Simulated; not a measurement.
# VZn3, PBEsol with spin-orbit coupling: a self-consistent calculation at fixed positions

Program: an electronic-structure code (development build), plane waves with its own PAW datasets. The cell is a known structure type with other elements put in, then strained and with its atoms displaced. It was generated, and needn't be a real material.

## Input

Lengths are in Å, energies in eV and positions fractional. Keys for the starting density, mixing and convergence are left out.

```yaml
crystal:
  lattice:
    - [3.903449, -0.094806, 0.09619]
    - [-0.094806, 4.016217, 0.015085]
    - [0.09619, 0.015085, 3.842144]
  atoms:
    - { symbol: V, position: [0.98146, 0.004321, 0.004566], spin: 2, spin_axis: [0.9994, -0.02427, 0.02463] }
    - { symbol: Zn, position: [0.013129, 0.529221, 0.494721] }
    - { symbol: Zn, position: [0.494353, 0.99763, 0.509786] }
    - { symbol: Zn, position: [0.501684, 0.51014, 0.972036] }
kpoints:
  mp_grid: { grid: [5, 5, 5], shift: [0.5, 0.0, 0.5] }
magnetization:
  noncollinear: true
  spin_orbit: true
scf:
  occupations: { method: fermi_dirac, width: 0.0519 }
hamiltonian:
  pseudopotentials: { kind: paw_fr }
  xc: pbesol
basis:
  ecutwfc: 420
```

## Result

- Free energy: -12728.1161 eV per cell, -3182.0290 eV per atom (its zero depends on the PAW datasets)
- Energy extrapolated to zero smearing: -12728.1055 eV per cell
- Valence electrons: 49
- k-points at the start of the run: 125
- Spin: spinor wavefunctions, with every site's spin moment under 0.01 μB

Electrons near each atom are the smooth valence density's integral over a sphere (radii in Å: V 1.40, Zn 1.40). The spheres may overlap, only waves up to 11 Å⁻¹ are summed, and the values aren't ionic charges.

| Atom | Electrons |
|---|---|
| V 1 | 11.96 |
| Zn 2 | 11.39 |
| Zn 3 | 11.39 |
| Zn 4 | 11.39 |

Long-wave Fourier components of the smooth valence density, as the integral over the cell of the density times exp(-iG·r), in electrons:

| h k l | d, Å | Re | Im |
|---|---|---|---|
| 0 1 0 | 4.013 | 0.47 | 2.27 |
| 1 0 0 | 3.897 | 0.15 | 0.12 |
| 0 0 1 | 3.838 | 0.09 | 1.65 |
| 1 -1 0 | 2.865 | -0.27 | 0.58 |
| 1 0 1 | 2.805 | -0.18 | -0.45 |
| 0 1 1 | 2.787 | -0.33 | -2.17 |
| 0 1 -1 | 2.761 | -0.24 | -0.42 |
| 1 1 0 | 2.730 | -0.09 | 1.80 |
| 1 0 -1 | 2.669 | -0.31 | 4.22 |
| 1 -1 1 | 2.330 | 27.8 | 3.05 |
| 1 1 1 | 2.270 | 27.3 | -0.59 |
| 1 -1 -1 | 2.264 | 27.2 | 1.29 |
| 1 1 -1 | 2.183 | 26.0 | -2.20 |
| 0 2 0 | 2.006 | 24.3 | -3.21 |

This state isn't known to be the ground state.
